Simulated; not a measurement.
# La2Re2As2O2, PBE with spin-orbit coupling: a self-consistent calculation at fixed positions

Program: an electronic-structure code (development build), plane waves with its own PAW datasets. The cell is a known structure type with other elements put in, then strained and with its atoms displaced. It was generated, and needn't be a real material.

## Input

Lengths are in Å, energies in eV and positions fractional. Keys for the starting density, mixing and convergence are left out.

```yaml
crystal:
  lattice:
    - [4.259337, 0.02141, 0.047898]
    - [0.02141, 4.150377, -0.043289]
    - [0.106509, -0.096261, 9.280417]
  atoms:
    - { symbol: La, position: [0.244193, 0.230291, 0.126303] }
    - { symbol: La, position: [0.725268, 0.763983, 0.858579] }
    - { symbol: Re, position: [0.729244, 0.252071, 0.502638], spin: 2, spin_axis: [0.01148, -0.01037, 0.99988] }
    - { symbol: Re, position: [0.230002, 0.758544, 0.498365], spin: 2, spin_axis: [0.01148, -0.01037, 0.99988] }
    - { symbol: As, position: [0.260186, 0.283102, 0.646455] }
    - { symbol: As, position: [0.754025, 0.73669, 0.328848] }
    - { symbol: O, position: [0.718882, 0.242704, 0.992081] }
    - { symbol: O, position: [0.275739, 0.757762, 0.006312] }
kpoints:
  mp_grid: { grid: [4, 4, 2], shift: [0.0, 0.0, 0.0] }
magnetization:
  noncollinear: true
  spin_orbit: true
scf:
  occupations: { method: fermi_dirac, width: 0.0417 }
hamiltonian:
  pseudopotentials: { kind: paw_fr }
  xc: pbe
basis:
  ecutwfc: 420
```

## Result

- Free energy: -45155.1811 eV per cell, -5644.3976 eV per atom (its zero depends on the PAW datasets)
- Energy extrapolated to zero smearing: -45155.1672 eV per cell
- Valence electrons: 94
- k-points at the start of the run: 32
- Spin: spinor wavefunctions, with every site's spin moment under 0.01 μB

Electrons near each atom are the smooth valence density's integral over a sphere (radii in Å: La 1.40, Re 1.40, As 1.40, O 0.95). The spheres may overlap, only waves up to 11 Å⁻¹ are summed, and the values aren't ionic charges.

| Atom | Electrons |
|---|---|
| La 1 | 8.25 |
| La 2 | 8.21 |
| Re 3 | 13.60 |
| Re 4 | 13.59 |
| As 5 | 14.53 |
| As 6 | 14.21 |
| O 7 | 5.67 |
| O 8 | 5.69 |

Long-wave Fourier components of the smooth valence density, as its integral over the cell times exp(-iG·r), in electrons:

| h k l | d, Å | Re | Im |
|---|---|---|---|
| 0 0 1 | 9.277 | -18.8 | -0.45 |
| 0 0 2 | 4.639 | 22.1 | -1.80 |
| 1 0 0 | 4.258 | -3.17 | -0.10 |
| 0 1 0 | 4.149 | -1.23 | 0.20 |
| 1 0 1 | 3.904 | 8.29 | -0.72 |
| 1 0 -1 | 3.837 | -12.1 | 2.75 |
| 0 1 -1 | 3.818 | -8.71 | 2.17 |
| 0 1 1 | 3.759 | 14.2 | -0.17 |
| 1 0 2 | 3.173 | -29.3 | -3.73 |
| 0 1 -2 | 3.125 | 28.1 | -4.93 |
| 1 0 -2 | 3.102 | 25.6 | -3.79 |
| 0 0 3 | 3.092 | 5.31 | 4.00 |
| 0 1 2 | 3.061 | -24.1 | -2.51 |
| 1 1 0 | 2.988 | -2.53 | 2.92 |

This state isn't known to be the ground state.
